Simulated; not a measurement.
# InNaK2F6, a composed functional: a self-consistent calculation at fixed positions

Program: an electronic-structure code (development build), plane waves with its own PAW datasets. The cell is a known structure type with other elements put in, at an estimated volume. It was generated, and needn't be a real material.

## Input

Lengths are in Å, energies in eV and positions fractional. Keys for the starting density, mixing and convergence are left out.

```yaml
crystal:
  lattice:
    - [0.0, 6.140249, 0.0]
    - [6.140249, 0.0, 0.0]
    - [3.070125, 3.070125, -4.351357]
  atoms:
    - { symbol: In, position: [0.0, 0.0, 0.0] }
    - { symbol: Na, position: [0.5, 0.5, 0.0] }
    - { symbol: K, position: [0.75, 0.25, 0.5] }
    - { symbol: K, position: [0.25, 0.75, 0.5] }
    - { symbol: F, position: [0.261, 0.807, 0.0] }
    - { symbol: F, position: [0.807, 0.739, 0.0] }
    - { symbol: F, position: [0.739, 0.193, 0.0] }
    - { symbol: F, position: [0.193, 0.261, 0.0] }
    - { symbol: F, position: [0.214, 0.214, 0.572] }
    - { symbol: F, position: [0.786, 0.786, 0.428] }
kpoints:
  mp_grid: { grid: [2, 2, 3], shift: [0, 0, 0] }
magnetization:
  spin_polarized: false
scf:
  occupations: { method: fermi_dirac }
hamiltonian:
  pseudopotentials: { kind: paw }
  xc: { exchange: pbe, correlation: pbe, exx: { coeff: 0.154 } }
basis:
  ecutwfc: 420
```

## Result

The hybrid ran on the mesh above. Its free energy and density were then corrected to a 4×4×4 mesh, by adding the change that a PBE run showed between the two meshes.

- Free energy: -15022.6007 eV per cell, -1502.2601 eV per atom (its zero depends on the PAW datasets)
- Valence electrons: 82
- k-points at the start of the run: 8
- Spin: not polarised

Electrons near each atom are the smooth valence density's integral over a sphere (radii in Å: In 1.40, Na 1.40, K 1.40, F 0.96). The spheres may overlap, only waves up to 11 Å⁻¹ are summed, and the values aren't ionic charges.

| Atom | Electrons |
|---|---|
| In 1 | 12.63 |
| Na 2 | 8.25 |
| K 3 | 7.79 |
| K 4 | 7.79 |
| F 5 | 6.77 |
| F 6 | 6.77 |
| F 7 | 6.77 |
| F 8 | 6.77 |
| F 9 | 6.81 |
| F 10 | 6.81 |

Long-wave Fourier components of the smooth valence density, as its integral over the cell times exp(-iG·r), in electrons:

| h k l | d, Å | Re | Im |
|---|---|---|---|
| 1 0 1 | 5.017 | 9.01 | 0.00 |
| 0 1 0 | 5.017 | 9.01 | 0.00 |
| 0 1 1 | 5.017 | 9.01 | 0.00 |
| 1 0 0 | 5.017 | 9.01 | 0.00 |
| 0 0 1 | 4.351 | 18.1 | 0.00 |
| 1 1 1 | 4.342 | 16.1 | 0.00 |
| 1 -1 0 | 4.342 | 16.1 | 0.00 |
| 1 1 0 | 3.074 | 14.0 | 0.00 |
| 1 1 2 | 3.074 | 14.0 | 0.00 |
| 1 -1 1 | 3.074 | 14.0 | 0.00 |
| 1 -1 -1 | 3.074 | 14.0 | 0.00 |
| 0 2 1 | 3.070 | 16.3 | 0.00 |
| 2 0 1 | 3.070 | 16.3 | 0.00 |
| 1 0 2 | 2.623 | -3.14 | 0.00 |

This state isn't known to be the ground state.
